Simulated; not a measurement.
# Cr4N4, r2SCAN with spin-orbit coupling: a self-consistent calculation at fixed positions

Program: an electronic-structure code (development build), plane waves with its own PAW datasets. The cell is a known structure type with other elements put in, at an estimated volume. It was generated, and needn't be a real material.

## Input

Lengths are in Å, energies in eV and positions fractional. Keys for the starting density, mixing and convergence are left out.

```yaml
crystal:
  lattice:
    - [1.457304, 2.524124, 0.0]
    - [-2.914608, 5.048248, 0.0]
    - [0.0, 0.0, 4.734864]
  atoms:
    - { symbol: Cr, position: [0.3333, 0.1667, 0.0], spin: 3, spin_axis: [0.0, 0.0, 1.0] }
    - { symbol: Cr, position: [0.3333, 0.6667, 0.0], spin: 3, spin_axis: [0.0, 0.0, 1.0] }
    - { symbol: Cr, position: [0.6666, 0.33335, 0.5], spin: 3, spin_axis: [0.0, 0.0, 1.0] }
    - { symbol: Cr, position: [0.6666, 0.83335, 0.5], spin: 3, spin_axis: [0.0, 0.0, 1.0] }
    - { symbol: "N", position: [0.3333, 0.1667, 0.375] }
    - { symbol: "N", position: [0.3333, 0.6667, 0.375] }
    - { symbol: "N", position: [0.6666, 0.33335, 0.875] }
    - { symbol: "N", position: [0.6666, 0.83335, 0.875] }
kpoints:
  mp_grid: { grid: [7, 4, 4], shift: [0.0, 0.5, 0.0] }
magnetization:
  noncollinear: true
  spin_orbit: true
scf:
  occupations: { method: fermi_dirac, width: 0.0126 }
hamiltonian:
  pseudopotentials: { kind: paw_fr }
  xc: r2scan
basis:
  ecutwfc: 500
```

## Result

- Free energy: -15067.5167 eV per cell, -1883.4396 eV per atom (its zero depends on the PAW datasets)
- Energy extrapolated to zero smearing: -15067.5152 eV per cell
- Valence electrons: 76
- k-points at the start of the run: 56
- Spin: spinor wavefunctions
- Total spin moment of the cell: about (0.0, 0.0, 6.7) μB

Electrons near each atom are the smooth valence density's integral over a sphere (radii in Å: Cr 1.40, N 1.02). The spheres may overlap, only waves up to 11 Å⁻¹ are summed, and the values aren't ionic charges. The spin moments are the program's own, under a smooth weight round each atom that overlaps its neighbours', so an atom can show some of a neighbour's spin and they needn't add up to the total.

| Atom | Electrons | Spin moment (x, y, z), μB |
|---|---|---|
| Cr 1 | 15.50 | 0.00, 0.00, 1.54 |
| Cr 2 | 15.50 | 0.00, 0.00, 1.54 |
| Cr 3 | 15.50 | 0.00, 0.00, 1.54 |
| Cr 4 | 15.50 | 0.00, 0.00, 1.54 |
| N 5 | 5.48 | 0.00, 0.00, 0.54 |
| N 6 | 5.48 | 0.00, 0.00, 0.54 |
| N 7 | 5.48 | 0.00, 0.00, 0.54 |
| N 8 | 5.48 | 0.00, 0.00, 0.54 |

Long-wave Fourier components of the smooth valence density, as the integral over the cell of the density times exp(-iG·r), in electrons:

| h k l | d, Å | Re | Im |
|---|---|---|---|
| 0 2 0 | 2.524 | -22.5 | 0.01 |
| 1 0 0 | 2.524 | -22.5 | -0.01 |
| 1 2 0 | 2.524 | -22.5 | 0.00 |
| 0 0 2 | 2.367 | 31.5 | 11.1 |
| 0 2 1 | 2.227 | -6.27 | -19.5 |
| 0 2 -1 | 2.227 | 6.26 | -19.5 |
| 1 0 1 | 2.227 | -6.26 | -19.5 |
| 1 0 -1 | 2.227 | 6.28 | -19.5 |
| 1 2 1 | 2.227 | 6.26 | 19.5 |
| 1 2 -1 | 2.227 | -6.26 | 19.5 |
| 0 2 2 | 1.727 | -11.2 | -3.11 |
| 0 2 -2 | 1.727 | -11.2 | 3.11 |
| 1 0 2 | 1.727 | -11.2 | -3.12 |
| 1 0 -2 | 1.727 | -11.2 | 3.11 |

A later search on this cell and these settings reached a lower state, so the state above isn't the ground state.
